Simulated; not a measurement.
# Os2C2O8, a composed functional: a self-consistent calculation at fixed positions

Program: an electronic-structure code (development build), plane waves with its own PAW datasets. The cell is a known structure type with other elements put in, at an estimated volume. It was generated, and needn't be a real material.

## Input

Lengths are in Å, energies in eV and positions fractional. Keys for the starting density, mixing and convergence are left out.

```yaml
crystal:
  lattice:
    - [0.0, 4.6740559, 0.0]
    - [4.6740559, 0.0, 0.0]
    - [2.33702745, 2.33702745, -5.06983791]
  atoms:
    - { symbol: Os, position: [0.875, 0.625, 0.75] }
    - { symbol: Os, position: [0.125, 0.375, 0.25] }
    - { symbol: C, position: [0.375, 0.125, 0.75] }
    - { symbol: C, position: [0.625, 0.875, 0.25] }
    - { symbol: O, position: [0.2197, 0.3647, 0.5682] }
    - { symbol: O, position: [0.8647, 0.2121, 0.0682] }
    - { symbol: O, position: [0.7121, 0.0671, 0.5682] }
    - { symbol: O, position: [0.5671, 0.7197, 0.0682] }
    - { symbol: O, position: [0.7803, 0.6353, 0.4318] }
    - { symbol: O, position: [0.1353, 0.7879, 0.9318] }
    - { symbol: O, position: [0.2879, 0.9329, 0.4318] }
    - { symbol: O, position: [0.4329, 0.2803, 0.9318] }
kpoints:
  mp_grid: { grid: [4, 4, 4], shift: [0.0, 0.0, 0.5] }
magnetization:
  spin_polarized: false
scf:
  occupations: { method: cold, width: 0.1092 }
  lower_state_search: "off"
hamiltonian:
  pseudopotentials: { kind: paw }
  xc: { exchange: { pbe: 0.22, b88: 0.78 }, correlation: pbesol }
basis:
  ecutwfc: 420
```

## Result

- Free energy: -27899.5070 eV per cell, -2324.9589 eV per atom (its zero depends on the PAW datasets)
- Energy extrapolated to zero smearing: -27899.5074 eV per cell
- Valence electrons: 88
- k-points at the start of the run: 12
- Spin: not polarised

Electrons near each atom are the smooth valence density's integral over a sphere (radii in Å: Os 1.40, C 1.06, O 0.95). The spheres may overlap, only waves up to 11 Å⁻¹ are summed, and the values aren't ionic charges.

| Atom | Electrons |
|---|---|
| Os 1 | 14.65 |
| Os 2 | 14.65 |
| C 3 | 3.70 |
| C 4 | 3.70 |
| O 5 | 5.62 |
| O 6 | 5.62 |
| O 7 | 5.62 |
| O 8 | 5.62 |
| O 9 | 5.62 |
| O 10 | 5.62 |
| O 11 | 5.62 |
| O 12 | 5.62 |

Long-wave Fourier components of the smooth valence density, as its integral over the cell times exp(-iG·r), in electrons:

| h k l | d, Å | Re | Im |
|---|---|---|---|
| 0 1 0 | 4.245 | -9.45 | 0.00 |
| 0 1 1 | 4.245 | -9.45 | 0.00 |
| 1 0 0 | 4.245 | 9.45 | 0.00 |
| 1 0 1 | 4.245 | -9.45 | 0.00 |
| 1 1 0 | 2.769 | -20.0 | 0.00 |
| 1 1 2 | 2.769 | 20.0 | 0.00 |
| 1 -1 1 | 2.769 | 20.0 | 0.00 |
| 1 -1 -1 | 2.769 | -20.0 | 0.00 |
| 0 1 2 | 2.739 | 3.55 | 0.00 |
| 0 1 -1 | 2.739 | 3.55 | 0.00 |
| 1 0 2 | 2.739 | -3.55 | 0.00 |
| 1 0 -1 | 2.739 | 3.55 | 0.00 |
| 0 0 2 | 2.535 | 2.10 | 0.00 |
| 0 2 1 | 2.337 | -2.49 | 0.00 |

This state isn't known to be the ground state.
